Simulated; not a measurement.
# Ga8Hf4, a composed functional: a self-consistent calculation at fixed positions

Program: an electronic-structure code (development build), plane waves with its own PAW datasets. The cell is strained, with displaced atoms. It was generated, and needn't be a real material.

## Input

Lengths are in Å, energies in eV and positions fractional. Keys for the starting density, mixing and convergence are left out.

```yaml
crystal:
  lattice:
    - [-0.03181, 3.948303, -0.050895]
    - [4.074025, -0.03181, -0.11117]
    - [2.370692, 2.118288, -12.619699]
  atoms:
    - { symbol: Ga, position: [0.226867, 0.251875, 0.502868] }
    - { symbol: Ga, position: [0.998456, 0.492576, 0.999594] }
    - { symbol: Ga, position: [0.515182, 8.0e-06, 0.001187] }
    - { symbol: Ga, position: [0.751207, 0.755168, 0.501587] }
    - { symbol: Ga, position: [0.409861, 0.42569, 0.174475] }
    - { symbol: Ga, position: [0.161235, 0.642423, 0.671701] }
    - { symbol: Ga, position: [0.344893, 0.841052, 0.330332] }
    - { symbol: Ga, position: [0.576527, 0.593766, 0.828137] }
    - { symbol: Hf, position: [0.076525, 0.084681, 0.848776] }
    - { symbol: Hf, position: [0.82873, 0.310713, 0.355129] }
    - { symbol: Hf, position: [0.688813, 0.167245, 0.651715] }
    - { symbol: Hf, position: [0.935057, 0.935651, 0.150792] }
kpoints:
  mp_grid: { grid: [5, 5, 2], shift: [0.5, 0.5, 0.5] }
magnetization:
  spin_polarized: false
scf:
  occupations: { method: cold, width: 0.0242 }
  lower_state_search: "off"
hamiltonian:
  pseudopotentials: { kind: paw }
  xc: { exchange: { rpw86: 0.64, slater: 0.36 }, correlation: pbe }
basis:
  ecutwfc: 420
```

## Result

- Free energy: -92701.8773 eV per cell, -7725.1564 eV per atom (its zero depends on the PAW datasets)
- Energy extrapolated to zero smearing: -92701.8771 eV per cell
- Valence electrons: 208
- k-points at the start of the run: 25
- Spin: not polarised

Electrons near each atom are the smooth valence density's integral over a sphere (radii in Å: Ga 1.40, Hf 1.40). The spheres may overlap, only waves up to 11 Å⁻¹ are summed, and the values aren't ionic charges.

| Atom | Electrons |
|---|---|
| Ga 1 | 12.34 |
| Ga 2 | 12.23 |
| Ga 3 | 12.29 |
| Ga 4 | 12.26 |
| Ga 5 | 12.19 |
| Ga 6 | 12.21 |
| Ga 7 | 12.20 |
| Ga 8 | 12.20 |
| Hf 9 | 24.07 |
| Hf 10 | 24.10 |
| Hf 11 | 24.12 |
| Hf 12 | 24.07 |

Long-wave Fourier components of the smooth valence density, as its integral over the cell times exp(-iG·r), in electrons:

| h k l | d, Å | Re | Im |
|---|---|---|---|
| 0 0 1 | 12.521 | -1.04 | 0.96 |
| 0 0 2 | 6.261 | -7.60 | 0.15 |
| 0 0 3 | 4.174 | -0.63 | -1.85 |
| 0 1 1 | 4.052 | 17.6 | 15.8 |
| 0 1 0 | 3.982 | 20.2 | -21.4 |
| 1 0 1 | 3.915 | 14.2 | -18.1 |
| 1 0 0 | 3.883 | 21.8 | 18.2 |
| 0 1 2 | 3.740 | 7.32 | -6.35 |
| 1 0 2 | 3.605 | 8.16 | 6.78 |
| 0 1 -1 | 3.580 | 5.75 | 8.93 |
| 1 0 -1 | 3.532 | 5.77 | -8.59 |
| 0 1 3 | 3.247 | -9.31 | -9.98 |
| 1 0 3 | 3.140 | -7.96 | 11.1 |
| 0 0 4 | 3.130 | -35.1 | 1.59 |

This state isn't known to be the ground state.
